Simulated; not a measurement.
# CrP6K2Na, a composed functional: a self-consistent calculation at fixed positions

Program: an electronic-structure code (development build), plane waves with its own PAW datasets. The cell is a known structure type with other elements put in, at an estimated volume. It was generated, and needn't be a real material.

## Input

Lengths are in Å, energies in eV and positions fractional. Keys for the starting density, mixing and convergence are left out.

```yaml
crystal:
  lattice:
    - [0.0, 4.384333, 4.384333]
    - [4.384333, 0.0, 4.384333]
    - [4.384333, 4.384333, 0.0]
  atoms:
    - { symbol: Cr, position: [0.0, 0.0, 0.0] }
    - { symbol: P, position: [0.7707, 0.2293, 0.2293] }
    - { symbol: P, position: [0.2293, 0.7707, 0.2293] }
    - { symbol: P, position: [0.2293, 0.7707, 0.7707] }
    - { symbol: P, position: [0.7707, 0.2293, 0.7707] }
    - { symbol: P, position: [0.2293, 0.2293, 0.7707] }
    - { symbol: P, position: [0.7707, 0.7707, 0.2293] }
    - { symbol: K, position: [0.25, 0.25, 0.25] }
    - { symbol: K, position: [0.75, 0.75, 0.75] }
    - { symbol: Na, position: [0.5, 0.5, 0.5] }
kpoints:
  mp_grid: { grid: [4, 4, 4], shift: [0.0, 0.0, 0.0] }
magnetization:
  spin_polarized: false
scf:
  occupations: { method: gaussian, width: 0.0418 }
  lower_state_search: "off"
hamiltonian:
  pseudopotentials: { kind: paw }
  xc: { exchange: slater, correlation: lda }
basis:
  ecutwfc: 420
```

## Result

- Free energy: -12132.5166 eV per cell, -1213.2517 eV per atom (its zero depends on the PAW datasets)
- Energy extrapolated to zero smearing: -12132.5143 eV per cell
- Valence electrons: 71
- k-points at the start of the run: 8
- Spin: not polarised

Electrons near each atom are the smooth valence density's integral over a sphere (radii in Å: Cr 1.40, P 1.39, K 1.40, Na 1.40). The spheres may overlap, only waves up to 11 Å⁻¹ are summed, and the values aren't ionic charges.

| Atom | Electrons |
|---|---|
| Cr 1 | 16.05 |
| P 2 | 4.69 |
| P 3 | 4.69 |
| P 4 | 4.69 |
| P 5 | 4.69 |
| P 6 | 4.69 |
| P 7 | 4.69 |
| K 8 | 8.00 |
| K 9 | 8.00 |
| Na 10 | 9.26 |

Long-wave Fourier components of the smooth valence density, as its integral over the cell times exp(-iG·r), in electrons:

| h k l | d, Å | Re | Im |
|---|---|---|---|
| 0 0 1 | 5.063 | 6.81 | 0.00 |
| 0 1 0 | 5.063 | 6.81 | 0.00 |
| 1 0 0 | 5.063 | 6.81 | 0.00 |
| 1 1 1 | 5.063 | 6.81 | 0.00 |
| 0 1 1 | 4.384 | 12.3 | 0.00 |
| 1 0 1 | 4.384 | 12.3 | 0.00 |
| 1 1 0 | 4.384 | 12.3 | 0.00 |
| 0 1 -1 | 3.100 | 23.4 | 0.00 |
| 1 0 -1 | 3.100 | 23.4 | 0.00 |
| 1 1 2 | 3.100 | 23.4 | 0.00 |
| 1 2 1 | 3.100 | 23.4 | 0.00 |
| 1 -1 0 | 3.100 | 23.4 | 0.00 |
| 2 1 1 | 3.100 | 23.4 | 0.00 |
| 0 1 2 | 2.644 | 2.19 | 0.00 |

This state isn't known to be the ground state.
